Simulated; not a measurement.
# F8Sc2Li2, PBE: a self-consistent calculation at fixed positions

Program: an electronic-structure code (development build), plane waves with its own PAW datasets. The cell is strained, with displaced atoms. It was generated, and needn't be a real material.

## Input

Lengths are in Å, energies in eV and positions fractional. Keys for the starting density, mixing and convergence are left out.

```yaml
crystal:
  lattice:
    - [0.044895, 4.863555, -0.030524]
    - [4.88397, 0.044895, 0.094588]
    - [2.368764, 2.485098, -5.003731]
  atoms:
    - { symbol: F, position: [0.093433, 0.336167, 0.922034] }
    - { symbol: F, position: [0.841323, 0.970199, 0.407616] }
    - { symbol: F, position: [0.45599, 0.752348, 0.911455] }
    - { symbol: F, position: [0.251191, 0.618865, 0.421249] }
    - { symbol: F, position: [0.876197, 0.682621, 0.088723] }
    - { symbol: F, position: [0.158727, 0.028134, 0.592637] }
    - { symbol: F, position: [0.537495, 0.260007, 0.066738] }
    - { symbol: F, position: [0.757698, 0.386833, 0.577771] }
    - { symbol: Sc, position: [0.87534, 0.627148, 0.744888] }
    - { symbol: Sc, position: [0.132419, 0.383703, 0.243022] }
    - { symbol: Li, position: [0.375646, 0.124842, 0.752467] }
    - { symbol: Li, position: [0.631725, 0.865618, 0.262953] }
kpoints:
  mp_grid: { grid: [4, 4, 4], shift: [0.0, 0.5, 0.5] }
magnetization:
  spin_polarized: false
scf:
  occupations: { method: gaussian, width: 0.0176 }
  lower_state_search: "off"
hamiltonian:
  pseudopotentials: { kind: paw }
  xc: pbe
basis:
  ecutwfc: 420
```

## Result

- Free energy: -11168.2685 eV per cell, -930.6890 eV per atom (its zero depends on the PAW datasets)
- Energy extrapolated to zero smearing: -11168.2685 eV per cell
- Valence electrons: 84
- k-points at the start of the run: 32
- Spin: not polarised

Electrons near each atom are the smooth valence density's integral over a sphere (radii in Å: F 0.96, Sc 1.40, Li 1.40). The spheres may overlap, only waves up to 11 Å⁻¹ are summed, and the values aren't ionic charges.

| Atom | Electrons |
|---|---|
| F 1 | 6.79 |
| F 2 | 6.77 |
| F 3 | 6.78 |
| F 4 | 6.78 |
| F 5 | 6.78 |
| F 6 | 6.77 |
| F 7 | 6.77 |
| F 8 | 6.78 |
| Sc 9 | 10.12 |
| Sc 10 | 9.99 |
| Li 11 | 3.98 |
| Li 12 | 4.47 |

Long-wave Fourier components of the smooth valence density, as its integral over the cell times exp(-iG·r), in electrons:

| h k l | d, Å | Re | Im |
|---|---|---|---|
| 0 0 1 | 5.033 | 0.33 | 0.39 |
| 0 1 0 | 4.460 | -11.6 | 1.12 |
| 1 0 1 | 4.401 | -11.0 | -0.28 |
| 1 0 0 | 4.356 | 12.6 | 0.51 |
| 0 1 1 | 4.327 | -10.4 | -0.55 |
| 1 1 1 | 3.478 | 1.44 | 0.51 |
| 1 -1 0 | 3.413 | -0.09 | 0.22 |
| 1 1 0 | 2.886 | -11.5 | -0.03 |
| 1 -1 1 | 2.873 | 13.6 | -1.19 |
| 1 1 2 | 2.837 | 14.0 | 1.24 |
| 0 1 -1 | 2.816 | -5.07 | -1.21 |
| 1 -1 -1 | 2.779 | -13.3 | 1.66 |
| 1 0 2 | 2.778 | 3.60 | -1.18 |
| 1 0 -1 | 2.745 | -5.49 | 0.22 |

This state isn't known to be the ground state.
